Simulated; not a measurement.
# Fe2C2O6, a composed functional: a self-consistent calculation at fixed positions

Program: an electronic-structure code (development build), plane waves with its own PAW datasets. The cell matches entry 9016640 of the Crystallography Open Database, at 1.027 times its volume per atom.

## Input

Lengths are in Å, energies in eV and positions fractional. Keys for the starting density, mixing and convergence are left out.

```yaml
crystal:
  lattice:
    - [2.35879575, 1.36184639, 5.14872245]
    - [-2.35879575, 1.36184639, 5.14872245]
    - [0.0, -2.72370286, 5.14872245]
  atoms:
    - { symbol: Fe, position: [0.0, 0.0, 0.0] }
    - { symbol: Fe, position: [0.5, 0.5, 0.5] }
    - { symbol: C, position: [0.25, 0.25, 0.25] }
    - { symbol: C, position: [0.75, 0.75, 0.75] }
    - { symbol: O, position: [0.5241, 0.9759, 0.25] }
    - { symbol: O, position: [0.25, 0.5241, 0.9759] }
    - { symbol: O, position: [0.9759, 0.25, 0.5241] }
    - { symbol: O, position: [0.4759, 0.0241, 0.75] }
    - { symbol: O, position: [0.75, 0.4759, 0.0241] }
    - { symbol: O, position: [0.0241, 0.75, 0.4759] }
kpoints:
  mp_grid: { grid: [5, 5, 5], shift: [0.0, 0.0, 0.0] }
magnetization:
  spin_polarized: false
scf:
  occupations: { method: gaussian, width: 0.1707 }
  lower_state_search: "off"
hamiltonian:
  pseudopotentials: { kind: paw }
  xc:
    exchange: { pbe: { weight: 1.0, kappa: 0.474, mu: 0.1253 } }
    correlation: pbe
basis:
  ecutwfc: 420
```

## Result

- Free energy: -12723.4342 eV per cell, -1272.3434 eV per atom (its zero depends on the PAW datasets)
- Energy extrapolated to zero smearing: -12723.4178 eV per cell
- Valence electrons: 76
- k-points at the start of the run: 19
- Spin: not polarised

Electrons near each atom are the smooth valence density's integral over a sphere (radii in Å: Fe 1.40, C 1.06, O 0.95). The spheres may overlap, only waves up to 11 Å⁻¹ are summed, and the values aren't ionic charges.

| Atom | Electrons |
|---|---|
| Fe 1 | 15.42 |
| Fe 2 | 15.42 |
| C 3 | 5.87 |
| C 4 | 5.87 |
| O 5 | 5.89 |
| O 6 | 5.89 |
| O 7 | 5.89 |
| O 8 | 5.89 |
| O 9 | 5.89 |
| O 10 | 5.89 |

Long-wave Fourier components of the smooth valence density, as its integral over the cell times exp(-iG·r), in electrons:

| h k l | d, Å | Re | Im |
|---|---|---|---|
| 1 1 0 | 3.611 | 13.3 | 0.00 |
| 0 1 1 | 3.611 | 13.3 | 0.00 |
| 1 0 1 | 3.611 | 13.3 | 0.00 |
| 1 1 2 | 2.806 | 31.4 | 0.00 |
| 1 2 1 | 2.806 | 31.4 | 0.00 |
| 2 1 1 | 2.806 | 31.4 | 0.00 |
| 2 2 2 | 2.574 | -6.22 | 0.00 |
| 0 1 -1 | 2.359 | 13.2 | 0.00 |
| 1 0 -1 | 2.359 | 13.2 | 0.00 |
| 1 -1 0 | 2.359 | 13.2 | 0.00 |
| 0 1 2 | 2.144 | -14.8 | 0.00 |
| 0 2 1 | 2.144 | 14.8 | 0.00 |
| 1 0 2 | 2.144 | 14.8 | 0.00 |
| 1 2 0 | 2.144 | -14.8 | 0.00 |

This state isn't known to be the ground state.
